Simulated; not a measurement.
# CdK2Se2O6, r2SCAN: a self-consistent calculation at fixed positions

Program: an electronic-structure code (development build), plane waves with its own PAW datasets. The cell is disordered. It was generated, and needn't be a real material.

## Input

Lengths are in Å, energies in eV and positions fractional. Keys for the starting density, mixing and convergence are left out.

```yaml
crystal:
  lattice:
    - [5.629243, 0.928504, 0.915997]
    - [-1.266737, 6.166756, 0.601625]
    - [0.1311, 0.7739, 5.348343]
  atoms:
    - { symbol: Cd, position: [0.997727, 0.957679, 0.070158] }
    - { symbol: K, position: [0.327956, 0.200526, 0.50522] }
    - { symbol: K, position: [0.907903, 0.446286, 0.124666] }
    - { symbol: Se, position: [0.473326, 0.91898, 0.994738] }
    - { symbol: Se, position: [0.78801, 0.21581, 0.713689] }
    - { symbol: O, position: [0.730574, 0.742501, 0.439079] }
    - { symbol: O, position: [0.971916, 0.554904, 0.575837] }
    - { symbol: O, position: [0.261264, 0.740322, 0.792691] }
    - { symbol: O, position: [0.641131, 0.53246, 0.749121] }
    - { symbol: O, position: [0.497769, 0.630149, 0.301641] }
    - { symbol: O, position: [0.396161, 0.510849, 0.038658] }
kpoints:
  mp_grid: { grid: [3, 3, 4], shift: [0.0, 0.5, 0.0] }
magnetization:
  spin_polarized: false
scf:
  occupations: { method: fermi_dirac }
  lower_state_search: "off"
hamiltonian:
  pseudopotentials: { kind: paw }
  xc: r2scan
basis:
  ecutwfc: 500
```

## Result

- Free energy: -25700.3380 eV per cell, -2336.3944 eV per atom (its zero depends on the PAW datasets)
- Energy extrapolated to zero smearing: -25700.2339 eV per cell
- Valence electrons: 106
- k-points at the start of the run: 19
- Spin: not polarised

Electrons near each atom are the smooth valence density's integral over a sphere (radii in Å: Cd 1.40, K 1.40, Se 1.40, O 0.95). The spheres may overlap, only waves up to 11 Å⁻¹ are summed, and the values aren't ionic charges.

| Atom | Electrons |
|---|---|
| Cd 1 | 18.61 |
| K 2 | 7.87 |
| K 3 | 7.91 |
| Se 4 | 14.81 |
| Se 5 | 14.94 |
| O 6 | 5.33 |
| O 7 | 5.35 |
| O 8 | 5.32 |
| O 9 | 5.30 |
| O 10 | 5.33 |
| O 11 | 5.33 |

Long-wave Fourier components of the smooth valence density, as its integral over the cell times exp(-iG·r), in electrons:

| h k l | d, Å | Re | Im |
|---|---|---|---|
| 0 1 0 | 6.140 | 7.08 | 6.79 |
| 1 0 0 | 5.642 | 0.72 | 10.8 |
| 0 0 1 | 5.140 | 19.0 | 6.55 |
| 0 1 1 | 4.506 | 30.7 | 9.92 |
| 1 -1 0 | 4.315 | -3.28 | 2.31 |
| 1 0 1 | 4.285 | -5.96 | -9.77 |
| 1 1 0 | 4.010 | 13.0 | -12.8 |
| 1 1 1 | 3.777 | 17.0 | 5.72 |
| 0 1 -1 | 3.546 | 7.19 | 12.3 |
| 1 0 -1 | 3.449 | 8.30 | -3.33 |
| 1 -1 -1 | 3.311 | -2.99 | 26.7 |
| 1 -1 1 | 3.299 | -2.90 | -14.7 |
| 0 2 0 | 3.070 | 10.2 | 1.38 |
| 0 2 1 | 2.966 | 37.6 | 9.65 |

This state isn't known to be the ground state.
